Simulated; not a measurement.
# Hg4Ba4S8, PBE: a self-consistent calculation at fixed positions

Program: an electronic-structure code (development build), plane waves with its own PAW datasets. The cell is strained, with displaced atoms. It was generated, and needn't be a real material.

## Input

Lengths are in Å, energies in eV and positions fractional. Keys for the starting density, mixing and convergence are left out.

```yaml
crystal:
  lattice:
    - [4.203557, 0.007839, 0.081422]
    - [0.026785, 14.016761, 0.057038]
    - [0.141624, 0.029035, 7.110595]
  atoms:
    - { symbol: Hg, position: [0.007116, 0.360229, 0.569521] }
    - { symbol: Hg, position: [0.00379, 0.644628, 0.06837] }
    - { symbol: Hg, position: [0.994614, 0.151975, 0.236437] }
    - { symbol: Hg, position: [0.004552, 0.853777, 0.741114] }
    - { symbol: Ba, position: [0.495652, 0.39929, 0.075343] }
    - { symbol: Ba, position: [0.503016, 0.602726, 0.575967] }
    - { symbol: Ba, position: [0.500401, 0.111436, 0.747965] }
    - { symbol: Ba, position: [0.491655, 0.890794, 0.248881] }
    - { symbol: S, position: [0.00429, 0.519756, 0.298151] }
    - { symbol: S, position: [0.996123, 0.482682, 0.796722] }
    - { symbol: S, position: [0.991168, 0.234713, 0.954687] }
    - { symbol: S, position: [0.015423, 0.764111, 0.460225] }
    - { symbol: S, position: [0.488087, 0.279227, 0.461043] }
    - { symbol: S, position: [0.489734, 0.723476, 0.96766] }
    - { symbol: S, position: [0.998473, 0.030443, 0.45582] }
    - { symbol: S, position: [0.011373, 0.966367, 0.960592] }
kpoints:
  mp_grid: { grid: [4, 2, 3], shift: [0.0, 0.0, 0.5] }
magnetization:
  spin_polarized: false
scf:
  occupations: { method: fermi_dirac }
  lower_state_search: "off"
hamiltonian:
  pseudopotentials: { kind: paw }
  xc: pbe
basis:
  ecutwfc: 420
```

## Result

- Free energy: -86286.5470 eV per cell, -5392.9092 eV per atom (its zero depends on the PAW datasets)
- Energy extrapolated to zero smearing: -86286.5468 eV per cell
- Valence electrons: 168
- k-points at the start of the run: 14
- Spin: not polarised

Electrons near each atom are the smooth valence density's integral over a sphere (radii in Å: Hg 1.40, Ba 1.40, S 1.32). The spheres may overlap, only waves up to 11 Å⁻¹ are summed, and the values aren't ionic charges.

| Atom | Electrons |
|---|---|
| Hg 1 | 18.69 |
| Hg 2 | 18.69 |
| Hg 3 | 18.73 |
| Hg 4 | 18.75 |
| Ba 5 | 7.39 |
| Ba 6 | 7.39 |
| Ba 7 | 7.38 |
| Ba 8 | 7.39 |
| S 9 | 5.42 |
| S 10 | 5.43 |
| S 11 | 5.43 |
| S 12 | 5.39 |
| S 13 | 5.35 |
| S 14 | 5.36 |
| S 15 | 5.43 |
| S 16 | 5.49 |

Long-wave Fourier components of the smooth valence density, as the integral over the cell of the density times exp(-iG·r), in electrons:

| h k l | d, Å | Re | Im |
|---|---|---|---|
| 0 1 0 | 14.016 | -3.12 | 0.18 |
| 0 0 1 | 7.106 | 0.53 | 0.00 |
| 0 2 0 | 7.008 | -11.3 | 0.66 |
| 0 1 1 | 6.359 | -9.59 | 16.9 |
| 0 1 -1 | 6.318 | 11.0 | 16.6 |
| 0 2 1 | 5.010 | -29.6 | -19.8 |
| 0 2 -1 | 4.970 | 27.4 | -22.1 |
| 0 3 0 | 4.672 | -2.52 | 0.65 |
| 1 0 0 | 4.201 | 55.9 | -2.30 |
| 1 1 0 | 4.028 | 2.50 | 0.45 |
| 1 -1 0 | 4.020 | 0.08 | 0.27 |
| 0 3 1 | 3.918 | 1.12 | 6.96 |
| 0 3 -1 | 3.890 | -1.71 | 7.19 |
| 1 0 1 | 3.680 | 0.84 | 0.76 |

This state isn't known to be the ground state.
